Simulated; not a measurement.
# YPd2Si2, PBE with spin-orbit coupling: a self-consistent calculation at fixed positions

Program: an electronic-structure code (development build), plane waves with its own PAW datasets. The cell is strained, with displaced atoms. It was generated, and needn't be a real material.

## Input

Lengths are in Å, energies in eV and positions fractional. Keys for the starting density, mixing and convergence are left out.

```yaml
crystal:
  lattice:
    - [-0.025776, 4.211493, 0.015621]
    - [4.246087, -0.025776, -0.024988]
    - [2.139965, 2.074223, -5.112133]
  atoms:
    - { symbol: "Y", position: [0.000703, 0.998631, 1.5e-05] }
    - { symbol: Pd, position: [0.753448, 0.252381, 0.511807] }
    - { symbol: Pd, position: [0.252447, 0.746099, 0.489972] }
    - { symbol: Si, position: [0.384582, 0.390323, 0.234805] }
    - { symbol: Si, position: [0.612221, 0.621012, 0.749717] }
kpoints:
  mp_grid: { grid: [5, 5, 4], shift: [0.0, 0.0, 0.5] }
magnetization:
  noncollinear: true
  spin_orbit: true
scf:
  occupations: { method: fermi_dirac }
hamiltonian:
  pseudopotentials: { kind: paw_fr }
  xc: pbe
basis:
  ecutwfc: 420
```

## Result

- Free energy: -19075.4309 eV per cell, -3815.0862 eV per atom (its zero depends on the PAW datasets)
- Energy extrapolated to zero smearing: -19075.3904 eV per cell
- Valence electrons: 55
- k-points at the start of the run: 50
- Spin: spinor wavefunctions, with every site's spin moment under 0.01 μB

Electrons near each atom are the smooth valence density's integral over a sphere (radii in Å: Y 1.40, Pd 1.40, Si 1.40). The spheres may overlap, only waves up to 11 Å⁻¹ are summed, and the values aren't ionic charges.

| Atom | Electrons |
|---|---|
| Y 1 | 8.76 |
| Pd 2 | 17.46 |
| Pd 3 | 17.46 |
| Si 4 | 3.48 |
| Si 5 | 3.56 |

Long-wave Fourier components of the smooth valence density, as its integral over the cell times exp(-iG·r), in electrons:

| h k l | d, Å | Re | Im |
|---|---|---|---|
| 0 0 1 | 5.107 | -22.2 | 0.19 |
| 0 1 1 | 3.937 | 6.56 | 0.03 |
| 0 1 0 | 3.904 | 3.35 | 0.16 |
| 1 0 0 | 3.903 | 3.95 | -0.06 |
| 1 0 1 | 3.883 | 2.14 | -0.13 |
| 1 -1 0 | 3.008 | -16.0 | 0.58 |
| 1 1 1 | 2.972 | -15.9 | 0.52 |
| 0 1 2 | 2.671 | 2.14 | 0.12 |
| 1 0 -1 | 2.657 | 6.67 | -0.07 |
| 0 1 -1 | 2.641 | 4.20 | -0.04 |
| 1 0 2 | 2.638 | 8.22 | -0.01 |
| 1 -1 -1 | 2.607 | 24.9 | -0.43 |
| 1 -1 1 | 2.577 | 24.6 | -0.64 |
| 1 1 2 | 2.572 | 24.2 | -0.49 |

This state isn't known to be the ground state.
